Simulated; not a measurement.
# CsTa3O10Ca2, r2SCAN: a self-consistent calculation at fixed positions

Program: an electronic-structure code (development build), plane waves with its own PAW datasets. The cell is strained, with displaced atoms. It was generated, and needn't be a real material.

## Input

Lengths are in Å, energies in eV and positions fractional. Keys for the starting density, mixing and convergence are left out.

```yaml
crystal:
  lattice:
    - [3.97834918, 0.0003159, -0.00023249]
    - [0.0003159, 3.97082294, -0.00088711]
    - [-0.00091734, -0.00350028, 15.67592401]
  atoms:
    - { symbol: Cs, position: [0.49740592, 0.4949696, 0.50041463] }
    - { symbol: Ta, position: [0.00289695, 0.9988117, 0.00104125] }
    - { symbol: Ta, position: [0.99805884, 0.00170284, 0.27944761] }
    - { symbol: Ta, position: [0.99919414, 0.99676692, 0.72180725] }
    - { symbol: O, position: [0.00192942, 0.50287529, 0.25433939] }
    - { symbol: O, position: [0.49788447, 0.99900777, 0.25596444] }
    - { symbol: O, position: [0.00392884, 0.49814825, 0.74561779] }
    - { symbol: O, position: [0.50154763, 0.99889182, 0.74598364] }
    - { symbol: O, position: [0.00028607, 0.99960068, 0.12476194] }
    - { symbol: O, position: [0.99266581, 0.99930418, 0.8749725] }
    - { symbol: O, position: [0.00496982, 0.00044985, 0.39116856] }
    - { symbol: O, position: [0.99819506, 0.99557831, 0.60930756] }
    - { symbol: Ca, position: [0.49790953, 0.50249809, 0.14560608] }
    - { symbol: Ca, position: [0.49867435, 0.49949277, 0.85438607] }
    - { symbol: O, position: [0.99959015, 0.49724178, 0.99977225] }
    - { symbol: O, position: [0.49970867, 0.9982944, 0.00060561] }
kpoints:
  mp_grid: { grid: [5, 5, 2], shift: [0.0, 0.0, 0.0] }
magnetization:
  spin_polarized: false
scf:
  occupations: { method: fermi_dirac }
  lower_state_search: "off"
hamiltonian:
  pseudopotentials: { kind: paw }
  xc: r2scan
basis:
  ecutwfc: 500
```

## Result

- Free energy: -44872.0216 eV per cell, -2804.5013 eV per atom (its zero depends on the PAW datasets)
- Energy extrapolated to zero smearing: -44872.0216 eV per cell
- Valence electrons: 128
- k-points at the start of the run: 26
- Spin: not polarised

Electrons near each atom are the smooth valence density's integral over a sphere (radii in Å: Cs 1.40, Ta 1.40, O 0.95, Ca 1.40). The spheres may overlap, only waves up to 11 Å⁻¹ are summed, and the values aren't ionic charges.

| Atom | Electrons |
|---|---|
| Cs 1 | 6.68 |
| Ta 2 | 11.93 |
| Ta 3 | 11.96 |
| Ta 4 | 11.93 |
| O 5 | 5.80 |
| O 6 | 5.80 |
| O 7 | 5.80 |
| O 8 | 5.80 |
| O 9 | 5.75 |
| O 10 | 5.74 |
| O 11 | 5.78 |
| O 12 | 5.77 |
| Ca 13 | 8.27 |
| Ca 14 | 8.27 |
| O 15 | 5.82 |
| O 16 | 5.82 |

Long-wave Fourier components of the smooth valence density, as its integral over the cell times exp(-iG·r), in electrons:

| h k l | d, Å | Re | Im |
|---|---|---|---|
| 0 0 1 | 15.676 | 21.6 | -0.02 |
| 0 0 2 | 7.838 | -16.3 | 0.09 |
| 0 0 3 | 5.225 | 10.0 | -0.35 |
| 1 0 0 | 3.978 | 27.6 | -0.31 |
| 0 1 0 | 3.971 | 27.6 | 0.32 |
| 0 0 4 | 3.919 | 24.2 | -0.74 |
| 1 0 -1 | 3.856 | 1.25 | 0.07 |
| 1 0 1 | 3.856 | 0.56 | 0.05 |
| 0 1 -1 | 3.850 | 0.92 | 0.19 |
| 0 1 1 | 3.849 | 0.71 | 0.07 |
| 1 0 -2 | 3.548 | -5.17 | -0.05 |
| 1 0 2 | 3.547 | -5.33 | -0.16 |
| 0 1 -2 | 3.543 | -5.56 | -0.37 |
| 0 1 2 | 3.542 | -4.89 | -0.17 |

This state isn't known to be the ground state.
